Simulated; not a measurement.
# In4Au2Ca2, a composed functional: a self-consistent calculation at fixed positions

Program: an electronic-structure code (development build), plane waves with its own PAW datasets. The cell is strained, with displaced atoms. It was generated, and needn't be a real material.

## Input

Lengths are in Å, energies in eV and positions fractional. Keys for the starting density, mixing and convergence are left out.

```yaml
crystal:
  lattice:
    - [4.528449, 0.029506, -0.048172]
    - [2.229478, -5.402856, -0.159163]
    - [0.080193, -0.19095, -7.645041]
  atoms:
    - { symbol: In, position: [0.408818, 0.292115, 0.952294] }
    - { symbol: In, position: [0.568135, 0.781169, 0.439533] }
    - { symbol: In, position: [0.693499, 0.730153, 0.033128] }
    - { symbol: In, position: [0.386111, 0.226571, 0.548195] }
    - { symbol: Au, position: [0.787509, 0.402546, 0.743017] }
    - { symbol: Au, position: [0.195688, 0.5944, 0.251111] }
    - { symbol: Ca, position: [0.108518, 0.82903, 0.736654] }
    - { symbol: Ca, position: [0.883575, 0.160998, 0.237482] }
kpoints:
  mp_grid: { grid: [3, 2, 2], shift: [0, 0, 0] }
magnetization:
  spin_polarized: false
scf:
  occupations: { method: fermi_dirac, width: 0.0432 }
hamiltonian:
  pseudopotentials: { kind: paw }
  xc:
    exchange: pbe
    correlation: pbe
    exx: { coeff: 0.272, omega: 0.115 }
basis:
  ecutwfc: 420
```

## Result

The hybrid ran on the mesh above. Its free energy and density were then corrected to a 4×4×3 mesh, by adding the change that a PBE run showed between the two meshes.

- Free energy: -52352.2265 eV per cell, -6544.0283 eV per atom (its zero depends on the PAW datasets)
- Valence electrons: 110
- k-points at the start of the run: 8
- Spin: not polarised

Electrons near each atom are the smooth valence density's integral over a sphere (radii in Å: In 1.40, Au 1.40, Ca 1.40). The spheres may overlap, only waves up to 11 Å⁻¹ are summed, and the values aren't ionic charges.

| Atom | Electrons |
|---|---|
| In 1 | 11.56 |
| In 2 | 11.57 |
| In 3 | 11.50 |
| In 4 | 11.55 |
| Au 5 | 17.95 |
| Au 6 | 17.93 |
| Ca 7 | 8.43 |
| Ca 8 | 8.42 |

Long-wave Fourier components of the smooth valence density, as its integral over the cell times exp(-iG·r), in electrons:

| h k l | d, Å | Re | Im |
|---|---|---|---|
| 0 0 1 | 7.637 | -0.37 | 0.16 |
| 0 1 0 | 5.412 | -19.2 | 0.19 |
| 0 1 1 | 4.524 | 9.88 | -0.91 |
| 0 1 -1 | 4.315 | -21.8 | 1.10 |
| 1 0 0 | 4.197 | -8.33 | 2.20 |
| 1 1 0 | 4.157 | -1.96 | 4.48 |
| 0 0 2 | 3.818 | -11.3 | -0.66 |
| 1 1 1 | 3.712 | 14.9 | 7.56 |
| 1 0 1 | 3.679 | -8.17 | 4.15 |
| 1 0 -1 | 3.677 | 15.2 | 7.66 |
| 1 1 -1 | 3.592 | -13.2 | 3.23 |
| 0 1 2 | 3.196 | 11.0 | -0.53 |
| 0 1 -2 | 3.049 | 16.3 | 0.63 |
| 1 1 2 | 2.868 | -31.7 | 0.89 |

This state isn't known to be the ground state.
